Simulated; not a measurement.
# W6B6Co2, a composed functional: a self-consistent calculation at fixed positions

Program: an electronic-structure code (development build), plane waves with its own PAW datasets. The cell is disordered. It was generated, and needn't be a real material.

## Input

Lengths are in Å, energies in eV and positions fractional. Keys for the starting density, mixing and convergence are left out.

```yaml
crystal:
  lattice:
    - [5.483274, 0.664402, 0.935852]
    - [-0.689498, 4.621748, -0.470336]
    - [0.728136, 1.402251, 5.794211]
  atoms:
    - { symbol: W, position: [0.003227, 0.971353, 0.298788] }
    - { symbol: W, position: [0.985405, 0.85087, 0.74151] }
    - { symbol: W, position: [0.606198, 0.614932, 0.096956] }
    - { symbol: W, position: [0.410925, 0.145109, 0.504316] }
    - { symbol: B, position: [0.274532, 0.430437, 0.76325] }
    - { symbol: B, position: [0.698138, 0.638467, 0.426784] }
    - { symbol: B, position: [0.256821, 0.349382, 0.245138] }
    - { symbol: B, position: [0.781263, 0.335793, 0.299261] }
    - { symbol: W, position: [0.957627, 0.375487, 0.566763] }
    - { symbol: W, position: [0.458559, 0.140145, 0.948584] }
    - { symbol: B, position: [0.582957, 0.672991, 0.722503] }
    - { symbol: B, position: [0.268025, 0.683405, 0.369328] }
    - { symbol: Co, position: [0.216189, 0.690641, 0.001121] }
    - { symbol: Co, position: [0.869078, 0.223374, 0.984273] }
kpoints:
  mp_grid: { grid: [4, 4, 3], shift: [0.5, 0.5, 0.0] }
magnetization:
  spin_polarized: false
scf:
  occupations: { method: fermi_dirac }
  lower_state_search: "off"
hamiltonian:
  pseudopotentials: { kind: paw }
  xc: { exchange: { rpbe: 0.15, rpw86: 0.85 }, correlation: lda }
basis:
  ecutwfc: 420
```

## Result

- Free energy: -74528.9119 eV per cell, -5323.4937 eV per atom (its zero depends on the PAW datasets)
- Energy extrapolated to zero smearing: -74528.7701 eV per cell
- Valence electrons: 136
- k-points at the start of the run: 24
- Spin: not polarised

Electrons near each atom are the smooth valence density's integral over a sphere (radii in Å: W 1.40, B 1.15, Co 1.39). The spheres may overlap, only waves up to 11 Å⁻¹ are summed, and the values aren't ionic charges.

| Atom | Electrons |
|---|---|
| W 1 | 13.19 |
| W 2 | 13.02 |
| W 3 | 13.22 |
| W 4 | 12.83 |
| B 5 | 3.27 |
| B 6 | 3.50 |
| B 7 | 3.75 |
| B 8 | 3.74 |
| W 9 | 13.31 |
| W 10 | 12.90 |
| B 11 | 3.12 |
| B 12 | 3.36 |
| Co 13 | 17.77 |
| Co 14 | 17.73 |

Long-wave Fourier components of the smooth valence density, as its integral over the cell times exp(-iG·r), in electrons:

| h k l | d, Å | Re | Im |
|---|---|---|---|
| 0 0 1 | 5.662 | 20.5 | 1.18 |
| 1 0 0 | 5.312 | 14.7 | -3.19 |
| 1 0 1 | 4.678 | -4.90 | 5.49 |
| 0 1 0 | 4.649 | 3.63 | -6.40 |
| 0 1 1 | 3.858 | -1.54 | 8.66 |
| 1 -1 0 | 3.653 | -8.17 | -4.29 |
| 1 0 -1 | 3.379 | -4.97 | -3.82 |
| 0 1 -1 | 3.376 | -5.51 | 5.88 |
| 1 1 1 | 3.362 | 16.5 | -6.02 |
| 1 1 0 | 3.361 | 17.8 | -0.42 |
| 1 -1 1 | 3.236 | -9.98 | 2.43 |
| 1 -1 -1 | 2.926 | -15.8 | 18.6 |
| 1 0 2 | 2.907 | -5.31 | -2.96 |
| 0 0 2 | 2.831 | 27.0 | 0.54 |

This state isn't known to be the ground state.
